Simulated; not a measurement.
# NiCl2, PBE: a self-consistent calculation at fixed positions

Program: an electronic-structure code (development build), plane waves with its own PAW datasets. The cell matches entry 9009132 of the Crystallography Open Database, at 0.988 times its volume per atom.

## Input

Lengths are in Å, energies in eV and positions fractional. Keys for the starting density, mixing and convergence are left out.

```yaml
crystal:
  lattice:
    - [1.76427501, 1.01860863, 5.7547633]
    - [-1.76427501, 1.01860863, 5.7547633]
    - [0.0, -2.0372073, 5.7547633]
  atoms:
    - { symbol: Ni, position: [0.0, 0.0, 0.0] }
    - { symbol: Cl, position: [0.25, 0.25, 0.25] }
    - { symbol: Cl, position: [0.75, 0.75, 0.75] }
kpoints:
  mp_grid: { grid: [6, 6, 6], shift: [0.0, 0.0, 0.0] }
magnetization:
  spin_polarized: false
scf:
  occupations: { method: methfessel_paxton, width: 0.0511 }
  lower_state_search: "off"
hamiltonian:
  pseudopotentials: { kind: paw }
  xc: pbe
basis:
  ecutwfc: 420
```

## Result

- Free energy: -7999.6328 eV per cell, -2666.5443 eV per atom (its zero depends on the PAW datasets)
- Energy extrapolated to zero smearing: -7999.6324 eV per cell
- Valence electrons: 32
- k-points at the start of the run: 32
- Spin: not polarised

Electrons near each atom are the smooth valence density's integral over a sphere (radii in Å: Ni 1.38, Cl 1.28). The spheres may overlap, only waves up to 11 Å⁻¹ are summed, and the values aren't ionic charges.

| Atom | Electrons |
|---|---|
| Ni 1 | 17.20 |
| Cl 2 | 6.15 |
| Cl 3 | 6.15 |

Long-wave Fourier components of the smooth valence density, as its integral over the cell times exp(-iG·r), in electrons:

| h k l | d, Å | Re | Im |
|---|---|---|---|
| 1 1 1 | 5.755 | 16.4 | 0.00 |
| 0 0 1 | 3.009 | 13.5 | 0.00 |
| 0 1 0 | 3.009 | 13.5 | 0.00 |
| 1 0 0 | 3.009 | 13.5 | 0.00 |
| 0 1 1 | 2.881 | 6.73 | 0.00 |
| 1 0 1 | 2.881 | 6.73 | 0.00 |
| 1 1 0 | 2.881 | 6.73 | 0.00 |
| 2 2 2 | 2.877 | 6.75 | 0.00 |
| 1 2 1 | 2.494 | 17.3 | 0.00 |
| 2 1 1 | 2.494 | 17.3 | 0.00 |
| 1 1 2 | 2.494 | 17.3 | 0.00 |
| 2 2 1 | 2.288 | 11.5 | 0.00 |
| 1 2 2 | 2.288 | 11.5 | 0.00 |
| 2 1 2 | 2.288 | 11.5 | 0.00 |

This state isn't known to be the ground state.
